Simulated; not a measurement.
# Pb2Bi2Cl2O4, PBE: a self-consistent calculation at fixed positions

Program: an electronic-structure code (development build), plane waves with its own PAW datasets. The cell matches entry 9012425 of the Crystallography Open Database, at 1.047 times its volume per atom.

## Input

Lengths are in Å, energies in eV and positions fractional. Keys for the starting density, mixing and convergence are left out.

```yaml
crystal:
  lattice:
    - [-5.71377, 0.0, 0.0]
    - [0.0, -5.660968, 0.0]
    - [2.856885, 0.0, 6.308299]
  atoms:
    - { symbol: Pb, position: [0.385, 0.75, 0.77] }
    - { symbol: Pb, position: [0.615, 0.25, 0.23] }
    - { symbol: Bi, position: [0.09, 0.75, 0.18] }
    - { symbol: Bi, position: [0.91, 0.25, 0.82] }
    - { symbol: Cl, position: [0.75, 0.75, 0.5] }
    - { symbol: Cl, position: [0.25, 0.25, 0.5] }
    - { symbol: O, position: [0.75, 0.0, 0.0] }
    - { symbol: O, position: [0.25, 0.5, 0.0] }
    - { symbol: O, position: [0.25, 0.0, 0.0] }
    - { symbol: O, position: [0.75, 0.5, 0.0] }
kpoints:
  mp_grid: { grid: [4, 3, 3], shift: [0.5, 0.5, 0.5] }
magnetization:
  spin_polarized: false
scf:
  occupations: { method: fermi_dirac }
  lower_state_search: "off"
hamiltonian:
  pseudopotentials: { kind: paw }
  xc: pbe
basis:
  ecutwfc: 420
```

## Result

- Free energy: -53037.1771 eV per cell, -5303.7177 eV per atom (its zero depends on the PAW datasets)
- Energy extrapolated to zero smearing: -53037.1771 eV per cell
- Valence electrons: 96
- k-points at the start of the run: 12
- Spin: not polarised

Electrons near each atom are the smooth valence density's integral over a sphere (radii in Å: Pb 1.40, Bi 1.40, Cl 1.28, O 0.95). The spheres may overlap, only waves up to 11 Å⁻¹ are summed, and the values aren't ionic charges.

| Atom | Electrons |
|---|---|
| Pb 1 | 11.81 |
| Pb 2 | 11.81 |
| Bi 3 | 12.63 |
| Bi 4 | 12.63 |
| Cl 5 | 6.18 |
| Cl 6 | 6.18 |
| O 7 | 5.59 |
| O 8 | 5.59 |
| O 9 | 5.59 |
| O 10 | 5.59 |

Long-wave Fourier components of the smooth valence density, as its integral over the cell times exp(-iG·r), in electrons:

| h k l | d, Å | Re | Im |
|---|---|---|---|
| 0 0 1 | 6.308 | 24.2 | 0.00 |
| 1 0 0 | 5.205 | 3.16 | 0.00 |
| 1 0 -1 | 5.205 | 3.16 | 0.00 |
| 0 1 1 | 4.213 | -0.71 | 0.00 |
| 0 1 -1 | 4.213 | 0.71 | 0.00 |
| 1 1 0 | 3.832 | 13.2 | 0.00 |
| 1 1 -1 | 3.832 | -13.2 | 0.00 |
| 1 -1 0 | 3.832 | -13.2 | 0.00 |
| 1 -1 -1 | 3.832 | 13.2 | 0.00 |
| 1 0 1 | 3.387 | 7.17 | 0.00 |
| 1 0 -2 | 3.387 | 7.17 | 0.00 |
| 0 0 2 | 3.154 | 0.46 | 0.00 |
| 1 1 1 | 2.906 | 33.6 | 0.00 |
| 1 1 -2 | 2.906 | -33.6 | 0.00 |

This state isn't known to be the ground state.
